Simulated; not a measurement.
# N8, a composed functional: a self-consistent calculation at fixed positions

Program: an electronic-structure code (development build), plane waves with its own PAW datasets. The cell is strained, with displaced atoms. It was generated, and needn't be a real material.

## Input

Lengths are in Å, energies in eV and positions fractional. Keys for the starting density, mixing and convergence are left out.

```yaml
crystal:
  lattice:
    - [5.64857766, 0.00746233, -0.01875273]
    - [0.00746233, 5.69027187, -0.00296993]
    - [-0.01875273, -0.00296993, 5.68263023]
  atoms:
    - { symbol: "N", position: [0.0526235, 0.05314425, 0.04489591] }
    - { symbol: "N", position: [0.43631366, 0.9288958, 0.54118921] }
    - { symbol: "N", position: [0.55870903, 0.46252113, 0.91767155] }
    - { symbol: "N", position: [0.95410571, 0.55866919, 0.4471882] }
    - { symbol: "N", position: [0.93564052, 0.95572143, 0.9511621] }
    - { symbol: "N", position: [0.5484672, 0.06267493, 0.44119699] }
    - { symbol: "N", position: [0.45880252, 0.54490627, 0.04550688] }
    - { symbol: "N", position: [0.05880273, 0.4405087, 0.55348837] }
kpoints:
  mp_grid: { grid: [3, 3, 3], shift: [0.5, 0.5, 0.0] }
magnetization:
  spin_polarized: false
scf:
  occupations: { method: fermi_dirac }
  lower_state_search: "off"
hamiltonian:
  pseudopotentials: { kind: paw }
  xc: { exchange: { pbe: 0.75, rpbe: 0.25 }, correlation: lda }
basis:
  ecutwfc: 420
```

## Result

- Free energy: -3127.9509 eV per cell, -390.9939 eV per atom (its zero depends on the PAW datasets)
- Energy extrapolated to zero smearing: -3127.9509 eV per cell
- Valence electrons: 40
- k-points at the start of the run: 14
- Spin: not polarised

Electrons near each atom are the smooth valence density's integral over a sphere (radii in Å: N 1.02). The spheres may overlap, only waves up to 11 Å⁻¹ are summed, and the values aren't ionic charges.

| Atom | Electrons |
|---|---|
| N 1 | 5.89 |
| N 2 | 5.36 |
| N 3 | 5.80 |
| N 4 | 5.62 |
| N 5 | 5.89 |
| N 6 | 5.36 |
| N 7 | 5.80 |
| N 8 | 5.62 |

Long-wave Fourier components of the smooth valence density, as its integral over the cell times exp(-iG·r), in electrons:

| h k l | d, Å | Re | Im |
|---|---|---|---|
| 0 1 0 | 5.690 | -0.32 | 0.15 |
| 0 0 1 | 5.683 | -0.19 | 0.59 |
| 1 0 0 | 5.649 | -0.08 | 0.03 |
| 0 1 -1 | 4.023 | 0.33 | 0.95 |
| 1 0 -1 | 4.019 | 0.36 | 1.42 |
| 0 1 1 | 4.019 | 0.43 | -1.28 |
| 1 1 0 | 4.014 | 0.55 | -0.67 |
| 1 -1 0 | 4.003 | 0.70 | 0.39 |
| 1 0 1 | 3.993 | -0.06 | 0.88 |
| 1 1 -1 | 3.287 | 22.1 | -1.40 |
| 1 -1 -1 | 3.279 | 23.7 | -0.68 |
| 1 1 1 | 3.270 | 23.0 | 0.85 |
| 1 -1 1 | 3.267 | 23.1 | 1.42 |
| 0 2 0 | 2.845 | 18.9 | -0.30 |

This state isn't known to be the ground state.
